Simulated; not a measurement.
# IO2, r2SCAN: a self-consistent calculation at fixed positions

Program: an electronic-structure code (development build), plane waves with its own PAW datasets. The cell is a known structure type with other elements put in, at an estimated volume. It was generated, and needn't be a real material.

## Input

Lengths are in Å, energies in eV and positions fractional. Keys for the starting density, mixing and convergence are left out.

```yaml
crystal:
  lattice:
    - [0.0, 2.96902, 2.96902]
    - [2.96902, 0.0, 2.96902]
    - [2.96902, 2.96902, 0.0]
  atoms:
    - { symbol: I, position: [0.0, 0.0, 0.0] }
    - { symbol: O, position: [0.25, 0.25, 0.25] }
    - { symbol: O, position: [0.75, 0.75, 0.75] }
kpoints:
  mp_grid: { grid: [5, 5, 5], shift: [0.0, 0.0, 0.0] }
magnetization:
  spin_polarized: false
scf:
  occupations: { method: fermi_dirac }
  lower_state_search: "off"
hamiltonian:
  pseudopotentials: { kind: paw }
  xc: r2scan
basis:
  ecutwfc: 500
```

## Result

- Free energy: -8657.4518 eV per cell, -2885.8173 eV per atom (its zero depends on the PAW datasets)
- Energy extrapolated to zero smearing: -8657.4229 eV per cell
- Valence electrons: 29
- k-points at the start of the run: 10
- Spin: not polarised

Electrons near each atom are the smooth valence density's integral over a sphere (radii in Å: I 1.40, O 0.95). The spheres may overlap, only waves up to 11 Å⁻¹ are summed, and the values aren't ionic charges.

| Atom | Electrons |
|---|---|
| I 1 | 14.46 |
| O 2 | 5.37 |
| O 3 | 5.37 |

Long-wave Fourier components of the smooth valence density, as its integral over the cell times exp(-iG·r), in electrons:

| h k l | d, Å | Re | Im |
|---|---|---|---|
| 0 1 0 | 3.428 | 10.9 | 0.00 |
| 1 0 0 | 3.428 | 10.9 | 0.00 |
| 0 0 1 | 3.428 | 10.9 | 0.00 |
| 1 1 1 | 3.428 | 10.9 | 0.00 |
| 0 1 1 | 2.969 | 1.03 | 0.00 |
| 1 0 1 | 2.969 | 1.03 | 0.00 |
| 1 1 0 | 2.969 | 1.03 | 0.00 |
| 1 -1 0 | 2.099 | 13.2 | 0.00 |
| 0 1 -1 | 2.099 | 13.2 | 0.00 |
| 1 0 -1 | 2.099 | 13.2 | 0.00 |
| 1 2 1 | 2.099 | 13.2 | 0.00 |
| 2 1 1 | 2.099 | 13.2 | 0.00 |
| 1 1 2 | 2.099 | 13.2 | 0.00 |
| 1 -1 1 | 1.790 | 5.59 | 0.00 |

This state isn't known to be the ground state.
